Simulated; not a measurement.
# Cd6Tb2, PBE +U: a self-consistent calculation at fixed positions

Program: an electronic-structure code (development build), plane waves with its own PAW datasets. The cell matches entry 1524114 of the Crystallography Open Database, at 0.993 times its volume per atom.

## Input

Lengths are in Å, energies in eV and positions fractional. Keys for the starting density, mixing and convergence are left out.

```yaml
crystal:
  lattice:
    - [3.47362862, 5.47259888, 0.0]
    - [3.47362862, -5.47259888, 0.0]
    - [0.0, 0.0, -4.8400323]
  atoms:
    - { symbol: Cd, position: [0.3079, 0.1179, 0.75], spin: 0.0 }
    - { symbol: Cd, position: [0.6921, 0.8821, 0.25], spin: 0.0 }
    - { symbol: Cd, position: [0.1179, 0.3079, 0.25], spin: 0.0 }
    - { symbol: Cd, position: [0.8821, 0.6921, 0.75], spin: 0.0 }
    - { symbol: Cd, position: [0.8249, 0.1751, 0.75], spin: 0.0 }
    - { symbol: Cd, position: [0.1751, 0.8249, 0.25], spin: 0.0 }
    - { symbol: Tb, position: [0.3679, 0.6321, 0.75], spin: 6.0 }
    - { symbol: Tb, position: [0.6321, 0.3679, 0.25], spin: 6.0 }
kpoints:
  mp_grid: { grid: [3, 3, 4], shift: [0.5, 0.5, 0.5] }
magnetization:
  spin_polarized: true
scf:
  occupations: { method: cold, width: 0.022 }
hamiltonian:
  pseudopotentials: { kind: paw }
  xc: pbe
  hubbard:
    projectors: all-electron-ortho-atomic
    sites: [{ species: Tb, l: f, u: 5.59, j: 0.46 }]
basis:
  ecutwfc: 420
```

## Result

- Free energy: -69415.5569 eV per cell, -8676.9446 eV per atom (its zero depends on the PAW datasets)
- Energy extrapolated to zero smearing: -69415.5565 eV per cell
- Valence electrons: 158
- k-points at the start of the run: 8
- Spin: collinear
- Total spin moment of the cell: about 13.8 μB

Electrons near each atom are the smooth valence density's integral over a sphere (radii in Å: Cd 1.40, Tb 1.40). The spheres may overlap, only waves up to 11 Å⁻¹ are summed, and the values aren't ionic charges. The spin moments are the program's own, from other spheres that don't overlap.

| Atom | Electrons | Spin moment, μB |
|---|---|---|
| Cd 1 | 18.83 | 0.04 |
| Cd 2 | 18.83 | 0.04 |
| Cd 3 | 18.83 | 0.04 |
| Cd 4 | 18.83 | 0.04 |
| Cd 5 | 18.80 | 0.04 |
| Cd 6 | 18.80 | 0.04 |
| Tb 7 | 16.69 | 6.30 |
| Tb 8 | 16.69 | 6.30 |

Long-wave Fourier components of the smooth valence density, as its integral over the cell times exp(-iG·r), in electrons:

| h k l | d, Å | Re | Im |
|---|---|---|---|
| 0 1 0 | 5.865 | 7.86 | 0.00 |
| 1 0 0 | 5.865 | 7.86 | 0.00 |
| 1 -1 0 | 5.473 | 2.36 | 0.00 |
| 0 1 1 | 3.733 | -0.28 | 0.00 |
| 0 1 -1 | 3.733 | 0.28 | 0.00 |
| 1 0 1 | 3.733 | 0.28 | 0.00 |
| 1 0 -1 | 3.733 | -0.28 | 0.00 |
| 1 -1 1 | 3.626 | 5.74 | 0.00 |
| 1 -1 -1 | 3.626 | -5.74 | 0.00 |
| 1 1 0 | 3.474 | 2.20 | 0.00 |
| 1 -2 0 | 3.230 | -11.6 | 0.00 |
| 2 -1 0 | 3.230 | -11.6 | 0.00 |
| 0 2 0 | 2.933 | -35.0 | 0.00 |
| 2 0 0 | 2.933 | -35.0 | 0.00 |

This state isn't known to be the ground state. An open f shell has many self-consistent states, and a run often ends in a higher one.
